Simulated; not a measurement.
# Rh4Tm4, a composed functional: a self-consistent calculation at fixed positions

Program: an electronic-structure code (development build), plane waves with its own PAW datasets. The cell is strained, with displaced atoms. It was generated, and needn't be a real material.

## Input

Lengths are in Å, energies in eV and positions fractional. Keys for the starting density, mixing and convergence are left out.

```yaml
crystal:
  lattice:
    - [6.56491, 3.303078, -0.206978]
    - [0.06008, 6.485997, -0.061579]
    - [-0.088094, -0.030789, 3.297899]
  atoms:
    - { symbol: Rh, position: [0.999694, 0.005795, 0.976898] }
    - { symbol: Rh, position: [0.006908, 0.479221, 0.011347] }
    - { symbol: Rh, position: [0.497733, 0.24685, 0.969798] }
    - { symbol: Rh, position: [0.508582, 0.754362, 0.003015] }
    - { symbol: Tm, position: [0.258296, 0.109173, 0.482326] }
    - { symbol: Tm, position: [0.239779, 0.657331, 0.489306] }
    - { symbol: Tm, position: [0.755378, 0.372009, 0.530912] }
    - { symbol: Tm, position: [0.773021, 0.842424, 0.517176] }
kpoints:
  mp_grid: { grid: [3, 3, 6], shift: [0.5, 0.0, 0.5] }
magnetization:
  spin_polarized: false
scf:
  occupations: { method: fermi_dirac }
  lower_state_search: standard
hamiltonian:
  pseudopotentials: { kind: paw }
  xc: { exchange: r2scan, correlation: pbe }
basis:
  ecutwfc: 500
```

## Result

- Free energy: -77342.1309 eV per cell, -9667.7664 eV per atom (its zero depends on the PAW datasets)
- Energy extrapolated to zero smearing: -77341.5334 eV per cell
- Valence electrons: 160
- k-points at the start of the run: 27
- Spin: not polarised

Electrons near each atom are the smooth valence density's integral over a sphere (radii in Å: Rh 1.40, Tm 1.40). The spheres may overlap, only waves up to 11 Å⁻¹ are summed, and the values aren't ionic charges.

| Atom | Electrons |
|---|---|
| Rh 1 | 16.54 |
| Rh 2 | 16.48 |
| Rh 3 | 16.29 |
| Rh 4 | 16.46 |
| Tm 5 | 21.21 |
| Tm 6 | 21.17 |
| Tm 7 | 21.18 |
| Tm 8 | 21.19 |

Long-wave Fourier components of the smooth valence density, as its integral over the cell times exp(-iG·r), in electrons:

| h k l | d, Å | Re | Im |
|---|---|---|---|
| 1 0 0 | 6.527 | 3.96 | -0.19 |
| 1 1 0 | 5.849 | -0.19 | -5.69 |
| 0 1 0 | 5.767 | 2.43 | 3.96 |
| 2 1 0 | 3.643 | 0.97 | -1.42 |
| 1 -1 0 | 3.584 | -1.53 | -7.09 |
| 0 0 1 | 3.294 | -19.8 | 4.88 |
| 2 0 0 | 3.264 | -19.1 | 3.58 |
| 1 2 0 | 3.242 | -18.6 | -0.21 |
| 1 0 -1 | 3.006 | 4.61 | 1.03 |
| 2 2 0 | 2.924 | 4.17 | 1.55 |
| 1 1 -1 | 2.921 | -0.49 | -2.04 |
| 0 2 0 | 2.883 | -10.1 | 2.38 |
| 1 0 1 | 2.880 | -10.2 | -0.28 |
| 0 1 1 | 2.869 | 1.83 | -6.19 |

This state isn't known to be the ground state.
